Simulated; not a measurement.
# Rh4Si4, a composed functional: a self-consistent calculation at fixed positions

Program: an electronic-structure code (development build), plane waves with its own PAW datasets. The cell is strained, with displaced atoms. It was generated, and needn't be a real material.

## Input

Lengths are in Å, energies in eV and positions fractional. Keys for the starting density, mixing and convergence are left out.

```yaml
crystal:
  lattice:
    - [4.714917, -0.027853, -0.028664]
    - [-0.027731, 4.624976, 0.041506]
    - [2.197447, 0.032069, 5.013278]
  atoms:
    - { symbol: Rh, position: [0.17111, 0.85147, 0.106893] }
    - { symbol: Rh, position: [0.278257, 0.307325, 0.428368] }
    - { symbol: Rh, position: [0.784633, 0.127119, 0.928142] }
    - { symbol: Rh, position: [0.672201, 0.66798, 0.591858] }
    - { symbol: Si, position: [0.201961, 0.825575, 0.615024] }
    - { symbol: Si, position: [0.28451, 0.37207, 0.893073] }
    - { symbol: Si, position: [0.799405, 0.156659, 0.351163] }
    - { symbol: Si, position: [0.707705, 0.619202, 0.094899] }
kpoints:
  mp_grid: { grid: [3, 2, 2], shift: [0, 0, 0] }
magnetization:
  spin_polarized: false
scf:
  occupations: { method: fermi_dirac }
hamiltonian:
  pseudopotentials: { kind: paw }
  xc:
    exchange: pbe
    correlation: pbe
    exx: { coeff: 0.483, omega: 0.221 }
basis:
  ecutwfc: 420
```

## Result

The hybrid ran on the mesh above. Its free energy and density were then corrected to a 4×4×4 mesh, by adding the change that a PBE run showed between the two meshes.

- Free energy: -28180.6139 eV per cell, -3522.5767 eV per atom (its zero depends on the PAW datasets)
- Valence electrons: 84
- k-points at the start of the run: 8
- Spin: not polarised

Electrons near each atom are the smooth valence density's integral over a sphere (radii in Å: Rh 1.40, Si 1.40). The spheres may overlap, only waves up to 11 Å⁻¹ are summed, and the values aren't ionic charges.

| Atom | Electrons |
|---|---|
| Rh 1 | 16.69 |
| Rh 2 | 16.62 |
| Rh 3 | 16.69 |
| Rh 4 | 16.66 |
| Si 5 | 3.68 |
| Si 6 | 3.61 |
| Si 7 | 3.82 |
| Si 8 | 3.59 |

Long-wave Fourier components of the smooth valence density, as its integral over the cell times exp(-iG·r), in electrons:

| h k l | d, Å | Re | Im |
|---|---|---|---|
| 0 0 1 | 5.026 | -0.14 | -1.29 |
| 0 1 0 | 4.624 | 5.31 | 0.33 |
| 1 0 0 | 4.329 | 0.87 | -0.09 |
| 1 0 1 | 4.205 | -6.55 | -0.30 |
| 0 1 1 | 3.434 | 17.7 | -1.53 |
| 0 1 -1 | 3.373 | 20.4 | 3.32 |
| 1 -1 0 | 3.189 | 11.9 | 1.07 |
| 1 1 0 | 3.132 | 6.04 | 0.63 |
| 1 -1 1 | 3.115 | -34.5 | 0.61 |
| 1 1 1 | 3.107 | 31.7 | 4.62 |
| 1 0 -1 | 2.780 | 27.6 | 7.54 |
| 1 0 2 | 2.683 | -1.12 | 1.29 |
| 0 0 2 | 2.513 | 17.1 | -2.97 |
| 1 -1 -1 | 2.406 | -14.1 | -2.09 |

This state isn't known to be the ground state.
